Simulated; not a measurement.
# InLi2Au, a composed functional: a self-consistent calculation at fixed positions

Program: an electronic-structure code (development build), plane waves with its own PAW datasets. The cell is a known structure type with other elements put in, at an estimated volume. It was generated, and needn't be a real material.

## Input

Lengths are in Å, energies in eV and positions fractional. Keys for the starting density, mixing and convergence are left out.

```yaml
crystal:
  lattice:
    - [0.0, 3.211973, 3.211973]
    - [3.211973, 0.0, 3.211973]
    - [3.211973, 3.211973, 0.0]
  atoms:
    - { symbol: In, position: [0.0, 0.0, 0.0] }
    - { symbol: Li, position: [0.25, 0.25, 0.25] }
    - { symbol: Li, position: [0.5, 0.5, 0.5] }
    - { symbol: Au, position: [0.75, 0.75, 0.75] }
kpoints:
  mp_grid: { grid: [3, 3, 3], shift: [0, 0, 0] }
magnetization:
  spin_polarized: false
scf:
  occupations: { method: fermi_dirac }
hamiltonian:
  pseudopotentials: { kind: paw }
  xc: { exchange: pbe, correlation: pbe, exx: { coeff: 0.075 } }
basis:
  ecutwfc: 420
```

## Result

The hybrid ran on the mesh above. Its free energy and density were then corrected to a 5×5×5 mesh, by adding the change that a PBE run showed between the two meshes.

- Free energy: -19159.4419 eV per cell, -4789.8605 eV per atom (its zero depends on the PAW datasets)
- Valence electrons: 38
- k-points at the start of the run: 4
- Spin: not polarised

Electrons near each atom are the smooth valence density's integral over a sphere (radii in Å: In 1.40, Li 1.40, Au 1.40). The spheres may overlap, only waves up to 11 Å⁻¹ are summed, and the values aren't ionic charges.

| Atom | Electrons |
|---|---|
| In 1 | 11.59 |
| Li 2 | 2.76 |
| Li 3 | 2.79 |
| Au 4 | 17.92 |

Long-wave Fourier components of the smooth valence density, as its integral over the cell times exp(-iG·r), in electrons:

| h k l | d, Å | Re | Im |
|---|---|---|---|
| 0 0 1 | 3.709 | 6.79 | 11.7 |
| 0 1 0 | 3.709 | 6.79 | 11.7 |
| 1 0 0 | 3.709 | 6.79 | 11.7 |
| 1 1 1 | 3.709 | 6.79 | -11.7 |
| 0 1 1 | 3.212 | -4.38 | 0.00 |
| 1 0 1 | 3.212 | -4.38 | 0.00 |
| 1 1 0 | 3.212 | -4.38 | 0.00 |
| 0 1 -1 | 2.271 | 17.3 | 0.00 |
| 1 0 -1 | 2.271 | 17.3 | 0.00 |
| 1 1 2 | 2.271 | 17.3 | 0.00 |
| 1 -1 0 | 2.271 | 17.3 | 0.00 |
| 1 2 1 | 2.271 | 17.3 | 0.00 |
| 2 1 1 | 2.271 | 17.3 | 0.00 |
| 0 1 2 | 1.937 | 3.05 | -5.15 |

This state isn't known to be the ground state.
